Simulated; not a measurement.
# Cd2Ge2Sr, r2SCAN: a self-consistent calculation at fixed positions

Program: an electronic-structure code (development build), plane waves with its own PAW datasets. The cell is a crystal's, with a point defect. It was generated, and needn't be a real material.

## Input

Lengths are in Å, energies in eV and positions fractional. Keys for the starting density, mixing and convergence are left out.

```yaml
crystal:
  lattice:
    - [0.077995, 4.509997, -0.16469]
    - [4.36449, 0.077995, -0.10133]
    - [2.350461, 2.504011, -5.75522]
  atoms:
    - { symbol: Cd, position: [0.013998, 0.002669, 0.986154] }
    - { symbol: Ge, position: [0.38791, 0.397681, 0.223422] }
    - { symbol: Ge, position: [0.617941, 0.61341, 0.776471] }
    - { symbol: Cd, position: [0.746237, 0.258023, 0.505075] }
    - { symbol: Sr, position: [0.258229, 0.752777, 0.496937] }
kpoints:
  mp_grid: { grid: [5, 5, 3], shift: [0.0, 0.5, 0.0] }
magnetization:
  spin_polarized: false
scf:
  occupations: { method: fermi_dirac, width: 0.0834 }
  lower_state_search: "off"
hamiltonian:
  pseudopotentials: { kind: paw }
  xc: r2scan
basis:
  ecutwfc: 500
```

## Result

- Free energy: -28695.5823 eV per cell, -5739.1165 eV per atom (its zero depends on the PAW datasets)
- Energy extrapolated to zero smearing: -28695.5489 eV per cell
- Valence electrons: 78
- k-points at the start of the run: 38
- Spin: not polarised

Electrons near each atom are the smooth valence density's integral over a sphere (radii in Å: Cd 1.40, Ge 1.40, Sr 1.40). The spheres may overlap, only waves up to 11 Å⁻¹ are summed, and the values aren't ionic charges.

| Atom | Electrons |
|---|---|
| Cd 1 | 18.56 |
| Ge 2 | 13.07 |
| Ge 3 | 13.08 |
| Cd 4 | 18.95 |
| Sr 5 | 8.42 |

Long-wave Fourier components of the smooth valence density, as its integral over the cell times exp(-iG·r), in electrons:

| h k l | d, Å | Re | Im |
|---|---|---|---|
| 0 0 1 | 5.607 | -3.64 | 1.94 |
| 1 0 1 | 4.284 | -1.53 | -9.32 |
| 0 1 1 | 4.125 | 0.34 | 11.2 |
| 1 0 0 | 4.074 | -1.76 | 8.48 |
| 0 1 0 | 4.004 | -2.33 | -9.18 |
| 1 1 1 | 3.183 | 15.0 | -0.25 |
| 1 -1 0 | 3.081 | 14.8 | -1.51 |
| 1 0 2 | 2.983 | 23.4 | 9.78 |
| 0 1 2 | 2.902 | 21.6 | -6.91 |
| 1 1 2 | 2.873 | 33.4 | -0.56 |
| 0 0 2 | 2.803 | 12.1 | 1.56 |
| 1 0 -1 | 2.778 | 23.4 | -11.0 |
| 0 1 -1 | 2.777 | 21.9 | 6.90 |
| 1 -1 1 | 2.721 | 32.9 | 0.74 |

This state isn't known to be the ground state.
